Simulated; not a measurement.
# Fe2Mn4, r2SCAN: a self-consistent calculation at fixed positions

Program: an electronic-structure code (development build), plane waves with its own PAW datasets. The cell is a known structure type with other elements put in, then strained and with its atoms displaced. It was generated, and needn't be a real material.

## Input

Lengths are in Å, energies in eV and positions fractional. Keys for the starting density, mixing and convergence are left out.

```yaml
crystal:
  lattice:
    - [0.081687, 3.381345, 3.264941]
    - [3.289878, 0.121572, 3.225056]
    - [3.345461, 3.397043, 0.065989]
  atoms:
    - { symbol: Fe, position: [0.979365, 0.011727, 0.997159] }
    - { symbol: Fe, position: [0.229287, 0.253271, 0.262475] }
    - { symbol: Mn, position: [0.61668, 0.619153, 0.619366] }
    - { symbol: Mn, position: [0.1292, 0.619028, 0.613434] }
    - { symbol: Mn, position: [0.614999, 0.602917, 0.136889] }
    - { symbol: Mn, position: [0.627426, 0.134667, 0.605033] }
kpoints:
  mp_grid: { grid: [5, 5, 5], shift: [0.5, 0.5, 0.5] }
magnetization:
  spin_polarized: false
scf:
  occupations: { method: fermi_dirac, width: 0.038 }
  lower_state_search: "off"
hamiltonian:
  pseudopotentials: { kind: paw }
  xc: r2scan
basis:
  ecutwfc: 500
```

## Result

- Free energy: -24582.5929 eV per cell, -4097.0988 eV per atom (its zero depends on the PAW datasets)
- Energy extrapolated to zero smearing: -24582.5663 eV per cell
- Valence electrons: 92
- k-points at the start of the run: 63
- Spin: not polarised

Electrons near each atom are the smooth valence density's integral over a sphere (radii in Å: Fe 1.40, Mn 1.40). The spheres may overlap, only waves up to 11 Å⁻¹ are summed, and the values aren't ionic charges.

| Atom | Electrons |
|---|---|
| Fe 1 | 15.68 |
| Fe 2 | 15.71 |
| Mn 3 | 15.23 |
| Mn 4 | 15.34 |
| Mn 5 | 15.37 |
| Mn 6 | 15.43 |

Long-wave Fourier components of the smooth valence density, as its integral over the cell times exp(-iG·r), in electrons:

| h k l | d, Å | Re | Im |
|---|---|---|---|
| 1 1 1 | 3.880 | -3.13 | -4.01 |
| 0 0 1 | 3.776 | -7.34 | 1.44 |
| 1 0 0 | 3.755 | -3.27 | 4.50 |
| 0 1 0 | 3.695 | -6.26 | 0.49 |
| 1 0 1 | 3.325 | 1.71 | 1.25 |
| 0 1 1 | 3.275 | 0.65 | 0.56 |
| 1 1 0 | 3.211 | 3.93 | -0.42 |
| 1 1 2 | 2.383 | 19.5 | 1.50 |
| 2 1 1 | 2.348 | 19.0 | 3.43 |
| 1 2 1 | 2.301 | 18.8 | 2.11 |
| 1 -1 0 | 2.286 | 18.7 | 2.97 |
| 1 0 -1 | 2.284 | 18.7 | 1.63 |
| 0 1 -1 | 2.273 | 19.1 | -0.83 |
| 2 1 2 | 2.039 | 21.1 | -15.6 |

This state isn't known to be the ground state.
